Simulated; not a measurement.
# YIr2Si2, r2SCAN: a self-consistent calculation at fixed positions

Program: an electronic-structure code (development build), plane waves with its own PAW datasets. The cell is strained, with displaced atoms. It was generated, and needn't be a real material.

## Input

Lengths are in Å, energies in eV and positions fractional. Keys for the starting density, mixing and convergence are left out.

```yaml
crystal:
  lattice:
    - [0.01876, 3.958395, -0.045518]
    - [4.017033, 0.01876, -0.010235]
    - [2.030413, 2.044238, -4.938077]
  atoms:
    - { symbol: "Y", position: [0.991194, 0.011391, 0.041631] }
    - { symbol: Ir, position: [0.732914, 0.229923, 0.532767] }
    - { symbol: Ir, position: [0.282385, 0.736885, 0.507714] }
    - { symbol: Si, position: [0.389471, 0.365648, 0.232061] }
    - { symbol: Si, position: [0.676265, 0.643604, 0.730953] }
kpoints:
  mp_grid: { grid: [5, 5, 4], shift: [0.0, 0.0, 0.5] }
magnetization:
  spin_polarized: false
scf:
  occupations: { method: fermi_dirac, width: 0.0324 }
  lower_state_search: "off"
hamiltonian:
  pseudopotentials: { kind: paw }
  xc: r2scan
basis:
  ecutwfc: 500
```

## Result

- Free energy: -29040.0870 eV per cell, -5808.0174 eV per atom (its zero depends on the PAW datasets)
- Energy extrapolated to zero smearing: -29040.0848 eV per cell
- Valence electrons: 53
- k-points at the start of the run: 50
- Spin: not polarised

Electrons near each atom are the smooth valence density's integral over a sphere (radii in Å: Y 1.40, Ir 1.40, Si 1.40). The spheres may overlap, only waves up to 11 Å⁻¹ are summed, and the values aren't ionic charges.

| Atom | Electrons |
|---|---|
| Y 1 | 8.96 |
| Ir 2 | 16.54 |
| Ir 3 | 16.55 |
| Si 4 | 4.00 |
| Si 5 | 4.73 |

Long-wave Fourier components of the smooth valence density, as its integral over the cell times exp(-iG·r), in electrons:

| h k l | d, Å | Re | Im |
|---|---|---|---|
| 0 0 1 | 4.909 | -19.6 | 1.44 |
| 0 1 1 | 3.724 | 4.82 | -2.43 |
| 0 1 0 | 3.711 | 4.78 | -0.37 |
| 1 0 1 | 3.700 | 5.42 | -1.41 |
| 1 0 0 | 3.642 | 0.67 | 0.98 |
| 1 1 1 | 2.832 | -12.3 | -0.23 |
| 1 -1 0 | 2.806 | -11.8 | 3.12 |
| 1 0 2 | 2.551 | 4.62 | -1.92 |
| 0 1 2 | 2.543 | 2.03 | -1.89 |
| 0 1 -1 | 2.531 | 3.39 | 0.26 |
| 1 0 -1 | 2.494 | 8.44 | 1.30 |
| 1 1 2 | 2.475 | 19.3 | -5.20 |
| 0 0 2 | 2.455 | 17.4 | -6.18 |
| 1 -1 1 | 2.450 | 19.1 | -4.87 |

This state isn't known to be the ground state.
